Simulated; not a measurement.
# SnH4, PBE: a self-consistent calculation at fixed positions

Program: an electronic-structure code (development build), plane waves with its own PAW datasets. The system is an isolated atom, molecule or cluster in a periodic box.

## Input

Lengths are in Å, energies in eV and positions fractional. Keys for the starting density, mixing and convergence are left out.

```yaml
crystal:
  lattice:
    - [12.381098, 0.0, 0.0]
    - [0.0, 12.000612, 0.0]
    - [0.0, 0.0, 12.331974]
  atoms:
    - { symbol: Sn, position: [0.490831718, 0.497173148, 0.509603201] }
    - { symbol: H, position: [0.514290703, 0.59638162, 0.607226916] }
    - { symbol: H, position: [0.391214694, 0.40361838, 0.554560421] }
    - { symbol: H, position: [0.608785306, 0.424534627, 0.489149819] }
    - { symbol: H, position: [0.454455727, 0.555982121, 0.392773084] }
kpoints:
  mp_grid: { grid: [1, 1, 1], shift: [0.0, 0.0, 0.0] }
magnetization:
  spin_polarized: false
scf:
  occupations: { method: cold, width: 0.0667 }
  lower_state_search: "off"
hamiltonian:
  pseudopotentials: { kind: paw }
  xc: pbe
basis:
  ecutwfc: 420
```

## Result

- Free energy: -6086.3456 eV per cell, -1217.2691 eV per atom (its zero depends on the PAW datasets)
- Energy extrapolated to zero smearing: -6086.3456 eV per cell
- Valence electrons: 18
- k-points at the start of the run: 1
- Spin: not polarised

Electrons near each atom are the smooth valence density's integral over a sphere (radii in Å: Sn 1.40, H 0.66). The spheres may overlap, only waves up to 11 Å⁻¹ are summed, and the values aren't ionic charges.

| Atom | Electrons |
|---|---|
| Sn 1 | 12.59 |
| H 2 | 0.65 |
| H 3 | 0.64 |
| H 4 | 0.65 |
| H 5 | 0.68 |

Long-wave Fourier components of the smooth valence density, as its integral over the cell times exp(-iG·r), in electrons:

| h k l | d, Å | Re | Im |
|---|---|---|---|
| 1 0 0 | 12.381 | -16.8 | -0.96 |
| 0 0 1 | 12.332 | -16.8 | 1.08 |
| 0 1 0 | 12.001 | -16.8 | -0.36 |
| 1 0 1 | 8.737 | 15.8 | -0.16 |
| 1 0 -1 | 8.737 | 15.7 | 1.85 |
| 1 1 0 | 8.617 | 15.7 | 1.00 |
| 1 -1 0 | 8.617 | 15.8 | 0.76 |
| 0 1 1 | 8.601 | 15.8 | -0.40 |
| 0 1 -1 | 8.601 | 15.7 | 1.43 |
| 1 1 1 | 7.064 | -14.8 | -0.45 |
| 1 1 -1 | 7.064 | -14.7 | -1.69 |
| 1 -1 1 | 7.064 | -14.9 | 0.60 |
| 1 -1 -1 | 7.064 | -14.8 | -1.58 |
| 2 0 0 | 6.191 | 13.9 | 1.71 |

This state isn't known to be the ground state.
